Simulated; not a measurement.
# PtCoF6Cl, PBE: a self-consistent calculation at fixed positions

Program: an electronic-structure code (development build), plane waves with its own PAW datasets. The cell is a crystal's, with a point defect. It was generated, and needn't be a real material.

## Input

Lengths are in Å, energies in eV and positions fractional. Keys for the starting density, mixing and convergence are left out.

```yaml
crystal:
  lattice:
    - [5.518521, -0.024263, -0.071137]
    - [-2.780273, 4.968112, 0.070773]
    - [-0.051485, -3.266557, 5.167751]
  atoms:
    - { symbol: Pt, position: [0.977098, 0.961436, 0.980282] }
    - { symbol: Co, position: [0.491078, 0.975475, 0.481227] }
    - { symbol: F, position: [0.206706, 0.885593, 0.75692] }
    - { symbol: F, position: [0.902027, 0.098217, 0.750617] }
    - { symbol: F, position: [0.680755, 0.561925, 0.756042] }
    - { symbol: F, position: [0.758465, 0.119216, 0.243318] }
    - { symbol: F, position: [0.155102, 0.911533, 0.254971] }
    - { symbol: F, position: [0.324024, 0.447544, 0.226846] }
    - { symbol: Cl, position: [0.323888, 0.621236, 0.93517] }
kpoints:
  mp_grid: { grid: [4, 4, 4], shift: [0.5, 0.0, 0.0] }
magnetization:
  spin_polarized: false
scf:
  occupations: { method: fermi_dirac }
  lower_state_search: "off"
hamiltonian:
  pseudopotentials: { kind: paw }
  xc: pbe
basis:
  ecutwfc: 420
```

## Result

- Free energy: -23567.2335 eV per cell, -2618.5815 eV per atom (its zero depends on the PAW datasets)
- Energy extrapolated to zero smearing: -23566.9727 eV per cell
- Valence electrons: 84
- k-points at the start of the run: 32
- Spin: not polarised

Electrons near each atom are the smooth valence density's integral over a sphere (radii in Å: Pt 1.40, Co 1.39, F 0.96, Cl 1.28). The spheres may overlap, only waves up to 11 Å⁻¹ are summed, and the values aren't ionic charges.

| Atom | Electrons |
|---|---|
| Pt 1 | 17.30 |
| Co 2 | 15.72 |
| F 3 | 6.67 |
| F 4 | 6.61 |
| F 5 | 6.78 |
| F 6 | 6.60 |
| F 7 | 6.63 |
| F 8 | 6.61 |
| Cl 9 | 5.98 |

Long-wave Fourier components of the smooth valence density, as its integral over the cell times exp(-iG·r), in electrons:

| h k l | d, Å | Re | Im |
|---|---|---|---|
| 0 0 1 | 5.190 | 6.29 | 2.14 |
| 0 1 -1 | 4.703 | 2.50 | 5.60 |
| 1 -1 0 | 4.659 | 2.70 | 3.91 |
| 1 0 0 | 4.570 | 2.29 | -4.71 |
| 0 1 0 | 4.207 | 31.1 | 8.58 |
| 1 0 -1 | 4.116 | 30.5 | -7.11 |
| 1 -1 1 | 4.056 | 31.1 | 8.04 |
| 1 -1 -1 | 3.077 | 17.6 | -3.91 |
| 0 1 -2 | 3.040 | 17.4 | 0.93 |
| 1 0 1 | 3.002 | 15.0 | 3.89 |
| 1 -2 1 | 2.845 | 12.8 | -2.94 |
| 1 1 -1 | 2.824 | 10.5 | 3.58 |
| 2 -1 0 | 2.759 | 13.0 | -0.89 |
| 0 1 1 | 2.653 | -10.5 | 0.96 |

This state isn't known to be the ground state.
